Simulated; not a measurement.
# MoCl6K2, PBE: a self-consistent calculation at fixed positions

Program: an electronic-structure code (development build), plane waves with its own PAW datasets. The cell is a slab in vacuum. It was generated, and needn't be a real material.

## Input

Lengths are in Å, energies in eV and positions fractional. Keys for the starting density, mixing and convergence are left out.

```yaml
crystal:
  lattice:
    - [6.84392, 0.0, 0.0]
    - [3.428428, 5.953979, 0.0]
    - [0.0, 0.0, 20.30760223]
  atoms:
    - { symbol: Mo, position: [0.194377, 0.135083, 0.49666056] }
    - { symbol: Cl, position: [0.010164, 0.458573, 0.56490826] }
    - { symbol: Cl, position: [0.466308, 0.044531, 0.56693721] }
    - { symbol: Cl, position: [0.28137, 0.855658, 0.43492423] }
    - { symbol: Cl, position: [0.861448, 0.336805, 0.43401587] }
    - { symbol: Cl, position: [0.302409, 0.329782, 0.44692799] }
    - { symbol: Cl, position: [0.01757, 0.000361, 0.56209781] }
    - { symbol: K, position: [0.465709, 0.488008, 0.57029739] }
    - { symbol: K, position: [0.777876, 0.846647, 0.42970261] }
kpoints:
  mp_grid: { grid: [3, 3, 1], shift: [0.0, 0.5, 0.0] }
magnetization:
  spin_polarized: false
scf:
  occupations: { method: fermi_dirac }
hamiltonian:
  pseudopotentials: { kind: paw }
  xc: pbe
basis:
  ecutwfc: 420
efield:
  axis: 3
  dipole_correction: true
```

## Result

- Free energy: -14518.2185 eV per cell, -1613.1354 eV per atom (its zero depends on the PAW datasets)
- Energy extrapolated to zero smearing: -14518.0553 eV per cell
- Valence electrons: 74
- k-points at the start of the run: 5
- Spin: not polarised

Electrons near each atom are the smooth valence density's integral over a sphere (radii in Å: Mo 1.40, Cl 1.28, K 1.40). The spheres may overlap, only waves up to 11 Å⁻¹ are summed, and the values aren't ionic charges.

| Atom | Electrons |
|---|---|
| Mo 1 | 13.49 |
| Cl 2 | 6.29 |
| Cl 3 | 6.38 |
| Cl 4 | 6.42 |
| Cl 5 | 6.28 |
| Cl 6 | 6.49 |
| Cl 7 | 6.31 |
| K 8 | 7.80 |
| K 9 | 7.79 |

Long-wave Fourier components of the smooth valence density, as its integral over the cell times exp(-iG·r), in electrons:

| h k l | d, Å | Re | Im |
|---|---|---|---|
| 0 0 1 | 20.308 | -67.9 | 0.14 |
| 0 0 2 | 10.154 | 51.6 | -0.12 |
| 0 0 3 | 6.769 | -29.7 | -0.17 |
| 0 1 0 | 5.954 | 8.11 | -12.2 |
| 1 1 0 | 5.936 | -7.85 | -10.2 |
| 1 0 0 | 5.931 | 5.05 | -14.4 |
| 0 1 1 | 5.713 | -6.03 | 9.94 |
| 0 1 -1 | 5.713 | -9.83 | 13.8 |
| 1 1 1 | 5.698 | 6.59 | 11.7 |
| 1 1 -1 | 5.698 | 8.63 | 8.22 |
| 1 0 1 | 5.693 | -2.85 | 12.3 |
| 1 0 -1 | 5.693 | -7.02 | 15.9 |
| 0 1 2 | 5.136 | 4.23 | -7.64 |
| 0 1 -2 | 5.136 | 10.7 | -14.4 |

This state isn't known to be the ground state.
